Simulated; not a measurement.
# MoSe2, revPBE +U: a self-consistent calculation at fixed positions

Program: an electronic-structure code (development build), plane waves with its own PAW datasets. The cell is a known structure type with other elements put in, at an estimated volume. It was generated, and needn't be a real material.

## Input

Lengths are in Å, energies in eV and positions fractional. Keys for the starting density, mixing and convergence are left out.

```yaml
crystal:
  lattice:
    - [1.65874106, 2.87302277, 0.0]
    - [-1.65874106, 2.87302277, 0.0]
    - [-1.65874106, 0.95767094, 6.45649011]
  atoms:
    - { symbol: Mo, position: [0.0, 0.0, 0.0] }
    - { symbol: Se, position: [0.25, 0.5, 0.75] }
    - { symbol: Se, position: [0.417, 0.166, 0.251] }
kpoints:
  mp_grid: { grid: [6, 6, 3], shift: [0.0, 0.0, 0.0] }
magnetization:
  spin_polarized: false
scf:
  occupations: { method: fermi_dirac }
  lower_state_search: "off"
hamiltonian:
  pseudopotentials: { kind: paw }
  xc: revpbe
  hubbard:
    projectors: all-electron-ortho-atomic
    sites: [{ species: Mo, l: d, u_eff: 0.52 }]
basis:
  ecutwfc: 420
```

## Result

- Free energy: -15909.0079 eV per cell, -5303.0026 eV per atom (its zero depends on the PAW datasets)
- Energy extrapolated to zero smearing: -15909.0074 eV per cell
- Valence electrons: 46
- k-points at the start of the run: 34
- Spin: not polarised

Electrons near each atom are the smooth valence density's integral over a sphere (radii in Å: Mo 1.40, Se 1.40). The spheres may overlap, only waves up to 11 Å⁻¹ are summed, and the values aren't ionic charges.

| Atom | Electrons |
|---|---|
| Mo 1 | 12.87 |
| Se 2 | 15.22 |
| Se 3 | 15.21 |

Eigenvalues of the Hubbard occupation matrices (for one spin):

- Mo 1 4d: 0.50 0.50 0.54 0.54 0.58

Long-wave Fourier components of the smooth valence density, as its integral over the cell times exp(-iG·r), in electrons:

| h k l | d, Å | Re | Im |
|---|---|---|---|
| 0 0 1 | 6.457 | 12.0 | 0.00 |
| 0 0 2 | 3.228 | -14.4 | 0.14 |
| 1 1 0 | 2.842 | -1.82 | 15.7 |
| 0 1 1 | 2.842 | -1.82 | -15.7 |
| 1 0 0 | 2.842 | -1.82 | -15.7 |
| 0 1 0 | 2.754 | 1.91 | -8.86 |
| 1 0 -1 | 2.754 | 1.91 | -8.86 |
| 1 1 1 | 2.754 | 1.91 | 8.86 |
| 1 0 1 | 2.471 | 10.8 | 8.24 |
| 1 1 -1 | 2.471 | 10.8 | -8.24 |
| 0 1 2 | 2.471 | 10.8 | 8.24 |
| 1 1 2 | 2.308 | 13.1 | -13.5 |
| 0 1 -1 | 2.308 | 13.1 | 13.5 |
| 1 0 -2 | 2.308 | 13.1 | 13.5 |

This state isn't known to be the ground state.
